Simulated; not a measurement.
# F6Rb2Co, PBE: a self-consistent calculation at fixed positions

Program: an electronic-structure code (development build), plane waves with its own PAW datasets. The cell is strained, with displaced atoms. It was generated, and needn't be a real material.

## Input

Lengths are in Å, energies in eV and positions fractional. Keys for the starting density, mixing and convergence are left out.

```yaml
crystal:
  lattice:
    - [-0.000669, 4.104647, 4.108332]
    - [4.104498, 0.002123, 4.10554]
    - [4.106317, 4.103674, 0.000304]
  atoms:
    - { symbol: F, position: [0.824531, 0.162997, 0.201938] }
    - { symbol: F, position: [0.192183, 0.819761, 0.176228] }
    - { symbol: F, position: [0.203219, 0.799758, 0.793954] }
    - { symbol: F, position: [0.807301, 0.219457, 0.79515] }
    - { symbol: F, position: [0.22104, 0.193744, 0.791904] }
    - { symbol: F, position: [0.815263, 0.804467, 0.188518] }
    - { symbol: Rb, position: [0.224598, 0.251559, 0.273163] }
    - { symbol: Rb, position: [0.789701, 0.733738, 0.739234] }
    - { symbol: Co, position: [0.005763, 0.035424, 0.95772] }
kpoints:
  mp_grid: { grid: [4, 4, 4], shift: [0.0, 0.0, 0.0] }
magnetization:
  spin_polarized: false
scf:
  occupations: { method: gaussian, width: 0.2821 }
  lower_state_search: "off"
hamiltonian:
  pseudopotentials: { kind: paw }
  xc: pbe
basis:
  ecutwfc: 420
```

## Result

- Free energy: -16509.1673 eV per cell, -1834.3519 eV per atom (its zero depends on the PAW datasets)
- Energy extrapolated to zero smearing: -16509.0256 eV per cell
- Valence electrons: 77
- k-points at the start of the run: 36
- Spin: not polarised

Electrons near each atom are the smooth valence density's integral over a sphere (radii in Å: F 0.96, Rb 1.40, Co 1.39). The spheres may overlap, only waves up to 11 Å⁻¹ are summed, and the values aren't ionic charges.

| Atom | Electrons |
|---|---|
| F 1 | 6.93 |
| F 2 | 6.84 |
| F 3 | 6.83 |
| F 4 | 7.05 |
| F 5 | 6.94 |
| F 6 | 6.78 |
| Rb 7 | 7.49 |
| Rb 8 | 7.48 |
| Co 9 | 23.69 |

Long-wave Fourier components of the smooth valence density, as its integral over the cell times exp(-iG·r), in electrons:

| h k l | d, Å | Re | Im |
|---|---|---|---|
| 1 0 0 | 4.742 | 30.0 | -1.51 |
| 1 1 1 | 4.741 | 27.4 | -0.04 |
| 0 0 1 | 4.740 | 25.0 | 4.46 |
| 0 1 0 | 4.738 | 27.0 | -2.90 |
| 1 1 0 | 4.107 | 16.9 | -3.64 |
| 0 1 1 | 4.106 | 18.1 | -0.26 |
| 1 0 1 | 4.103 | 17.8 | 1.71 |
| 1 0 -1 | 2.904 | 12.8 | -2.22 |
| 2 1 1 | 2.904 | 14.2 | 0.17 |
| 1 2 1 | 2.903 | 14.2 | -5.05 |
| 1 1 2 | 2.903 | 14.1 | 1.87 |
| 1 -1 0 | 2.902 | 14.6 | 0.70 |
| 0 1 -1 | 2.901 | 12.7 | -1.64 |
| 2 1 0 | 2.477 | 7.78 | -2.07 |

This state isn't known to be the ground state.
